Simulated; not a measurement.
# IrRb2Cl6, r2SCAN: a self-consistent calculation at fixed positions

Program: an electronic-structure code (development build), plane waves with its own PAW datasets. The cell is a known structure type with other elements put in, at an estimated volume. It was generated, and needn't be a real material.

## Input

Lengths are in Å, energies in eV and positions fractional. Keys for the starting density, mixing and convergence are left out.

```yaml
crystal:
  lattice:
    - [3.51194975, 6.08287529, 0.0]
    - [-3.51194975, 6.08287529, 0.0]
    - [0.0, 0.0, 5.63848052]
  atoms:
    - { symbol: Ir, position: [0.0, 0.0, 0.5] }
    - { symbol: Rb, position: [0.6667, 0.6666, 0.20338] }
    - { symbol: Rb, position: [0.3333, 0.3334, 0.79662] }
    - { symbol: Cl, position: [0.15652, 0.15648, 0.2798] }
    - { symbol: Cl, position: [0.687, 0.15652, 0.2798] }
    - { symbol: Cl, position: [0.15648, 0.687, 0.2798] }
    - { symbol: Cl, position: [0.313, 0.84352, 0.7202] }
    - { symbol: Cl, position: [0.84352, 0.84348, 0.7202] }
    - { symbol: Cl, position: [0.84348, 0.313, 0.7202] }
kpoints:
  mp_grid: { grid: [3, 3, 3], shift: [0.0, 0.0, 0.0] }
magnetization:
  spin_polarized: false
scf:
  occupations: { method: fermi_dirac, width: 0.1036 }
  lower_state_search: "off"
hamiltonian:
  pseudopotentials: { kind: paw }
  xc: r2scan
basis:
  ecutwfc: 500
```

## Result

- Free energy: -25018.3725 eV per cell, -2779.8192 eV per atom (its zero depends on the PAW datasets)
- Energy extrapolated to zero smearing: -25018.2645 eV per cell
- Valence electrons: 77
- k-points at the start of the run: 10
- Spin: not polarised

Electrons near each atom are the smooth valence density's integral over a sphere (radii in Å: Ir 1.40, Rb 1.40, Cl 1.28). The spheres may overlap, only waves up to 11 Å⁻¹ are summed, and the values aren't ionic charges.

| Atom | Electrons |
|---|---|
| Ir 1 | 16.32 |
| Rb 2 | 7.44 |
| Rb 3 | 7.44 |
| Cl 4 | 6.30 |
| Cl 5 | 6.30 |
| Cl 6 | 6.30 |
| Cl 7 | 6.30 |
| Cl 8 | 6.30 |
| Cl 9 | 6.30 |

Long-wave Fourier components of the smooth valence density, as its integral over the cell times exp(-iG·r), in electrons:

| h k l | d, Å | Re | Im |
|---|---|---|---|
| 0 1 0 | 6.083 | 16.1 | 0.00 |
| 1 0 0 | 6.083 | 16.1 | 0.00 |
| 1 1 0 | 6.083 | 16.1 | 0.00 |
| 0 0 1 | 5.638 | -16.8 | 0.00 |
| 0 1 1 | 4.135 | -12.9 | 0.00 |
| 0 1 -1 | 4.135 | -17.6 | 0.00 |
| 1 0 1 | 4.135 | -12.9 | 0.00 |
| 1 0 -1 | 4.135 | -17.6 | 0.00 |
| 1 1 1 | 4.135 | -17.6 | 0.00 |
| 1 1 -1 | 4.135 | -12.9 | 0.00 |
| 1 -1 0 | 3.512 | 12.8 | 0.00 |
| 1 2 0 | 3.512 | 12.8 | 0.00 |
| 2 1 0 | 3.512 | 12.8 | 0.00 |
| 0 2 0 | 3.041 | -4.80 | 0.00 |

This state isn't known to be the ground state.
